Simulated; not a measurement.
# Co2B2Nd, r2SCAN: a self-consistent calculation at fixed positions

Program: an electronic-structure code (development build), plane waves with its own PAW datasets. The cell is a known structure type with other elements put in, then strained and with its atoms displaced. It was generated, and needn't be a real material.

## Input

Lengths are in Å, energies in eV and positions fractional. Keys for the starting density, mixing and convergence are left out.

```yaml
crystal:
  lattice:
    - [-0.002154, 3.659535, -0.013846]
    - [3.641059, -0.002154, 0.027548]
    - [1.783576, 1.846723, -4.781395]
  atoms:
    - { symbol: Co, position: [0.733711, 0.212867, 0.514797] }
    - { symbol: Co, position: [0.253076, 0.82906, 0.513278] }
    - { symbol: B, position: [0.311857, 0.378792, 0.254205] }
    - { symbol: B, position: [0.633117, 0.638627, 0.751123] }
    - { symbol: Nd, position: [0.089143, 0.00522, 0.96068] }
kpoints:
  mp_grid: { grid: [5, 5, 4], shift: [0.5, 0.0, 0.0] }
magnetization:
  spin_polarized: false
scf:
  occupations: { method: fermi_dirac, width: 0.0162 }
  lower_state_search: standard
hamiltonian:
  pseudopotentials: { kind: paw }
  xc: r2scan
basis:
  ecutwfc: 500
```

## Result

- Free energy: -17918.6327 eV per cell, -3583.7265 eV per atom (its zero depends on the PAW datasets)
- Energy extrapolated to zero smearing: -17918.6292 eV per cell
- Valence electrons: 54
- k-points at the start of the run: 51
- Spin: not polarised

Electrons near each atom are the smooth valence density's integral over a sphere (radii in Å: Co 1.39, B 1.15, Nd 1.40). The spheres may overlap, only waves up to 11 Å⁻¹ are summed, and the values aren't ionic charges.

| Atom | Electrons |
|---|---|
| Co 1 | 17.23 |
| Co 2 | 17.22 |
| B 3 | 2.74 |
| B 4 | 2.83 |
| Nd 5 | 11.76 |

Long-wave Fourier components of the smooth valence density, as its integral over the cell times exp(-iG·r), in electrons:

| h k l | d, Å | Re | Im |
|---|---|---|---|
| 0 0 1 | 4.788 | -20.2 | 5.13 |
| 1 0 1 | 3.427 | 5.99 | -2.93 |
| 0 1 0 | 3.420 | 14.9 | -1.36 |
| 1 0 0 | 3.410 | 3.07 | -4.47 |
| 0 1 1 | 3.386 | -4.26 | 3.87 |
| 1 -1 0 | 2.582 | -15.3 | -5.98 |
| 1 1 1 | 2.580 | -13.9 | 2.23 |
| 0 1 -1 | 2.418 | -2.29 | -0.98 |
| 1 0 2 | 2.414 | 4.49 | -0.04 |
| 1 0 -1 | 2.397 | 6.03 | -2.83 |
| 0 0 2 | 2.394 | 23.8 | -1.67 |
| 0 1 2 | 2.382 | 12.5 | -0.42 |
| 1 -1 1 | 2.288 | 24.5 | 0.63 |
| 1 1 0 | 2.276 | 22.2 | -4.12 |

This state isn't known to be the ground state.
